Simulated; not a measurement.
# Bi2Ag2K4, a composed functional: a self-consistent calculation at fixed positions

Program: an electronic-structure code (development build), plane waves with its own PAW datasets. The cell matches entry 7209319 of the Crystallography Open Database, at 1.045 times its volume per atom.

## Input

Lengths are in Å, energies in eV and positions fractional. Keys for the starting density, mixing and convergence are left out.

```yaml
crystal:
  lattice:
    - [5.358705, 4.252458, 0.0]
    - [5.358705, -4.252458, 0.0]
    - [0.0, 0.0, -6.424357]
  atoms:
    - { symbol: Bi, position: [0.2302, 0.7698, 0.75] }
    - { symbol: Bi, position: [0.7698, 0.2302, 0.25] }
    - { symbol: Ag, position: [0.496, 0.496, 0.0] }
    - { symbol: Ag, position: [0.504, 0.504, 0.5] }
    - { symbol: K, position: [0.678, 0.976, 0.737] }
    - { symbol: K, position: [0.322, 0.024, 0.237] }
    - { symbol: K, position: [0.976, 0.678, 0.263] }
    - { symbol: K, position: [0.024, 0.322, 0.763] }
kpoints:
  mp_grid: { grid: [2, 2, 2], shift: [0, 0, 0] }
magnetization:
  spin_polarized: false
scf:
  occupations: { method: fermi_dirac }
hamiltonian:
  pseudopotentials: { kind: paw }
  xc:
    exchange: hjs_pbesol
    correlation: pbesol
    exx: { coeff: 0.199, omega: 0.294 }
basis:
  ecutwfc: 420
```

## Result

The hybrid ran on the mesh above. Its free energy and density were then corrected to a 3×3×3 mesh, by adding the change that a PBEsol run showed between the two meshes.

- Free energy: -45721.9316 eV per cell, -5715.2414 eV per atom (its zero depends on the PAW datasets)
- Valence electrons: 104
- k-points at the start of the run: 6
- Spin: not polarised

Electrons near each atom are the smooth valence density's integral over a sphere (radii in Å: Bi 1.40, Ag 1.40, K 1.40). The spheres may overlap, only waves up to 11 Å⁻¹ are summed, and the values aren't ionic charges.

| Atom | Electrons |
|---|---|
| Bi 1 | 12.94 |
| Bi 2 | 12.94 |
| Ag 3 | 18.01 |
| Ag 4 | 18.01 |
| K 5 | 7.82 |
| K 6 | 7.82 |
| K 7 | 7.82 |
| K 8 | 7.82 |

Long-wave Fourier components of the smooth valence density, as its integral over the cell times exp(-iG·r), in electrons:

| h k l | d, Å | Re | Im |
|---|---|---|---|
| 0 1 0 | 6.662 | -23.0 | 0.00 |
| 1 0 0 | 6.662 | -23.0 | 0.00 |
| 1 1 0 | 5.359 | 41.3 | 0.00 |
| 0 1 1 | 4.625 | -12.5 | -1.94 |
| 0 1 -1 | 4.625 | 12.5 | -1.94 |
| 1 0 1 | 4.625 | 12.5 | -1.94 |
| 1 0 -1 | 4.625 | -12.5 | -1.94 |
| 1 -1 0 | 4.253 | 2.06 | 0.00 |
| 1 1 1 | 4.115 | 0.00 | -0.18 |
| 1 1 -1 | 4.115 | 0.00 | -0.18 |
| 1 -1 1 | 3.546 | -17.2 | 0.00 |
| 1 -1 -1 | 3.546 | 17.2 | 0.00 |
| 0 2 0 | 3.331 | 13.8 | 0.00 |
| 2 0 0 | 3.331 | 13.8 | 0.00 |

This state isn't known to be the ground state.
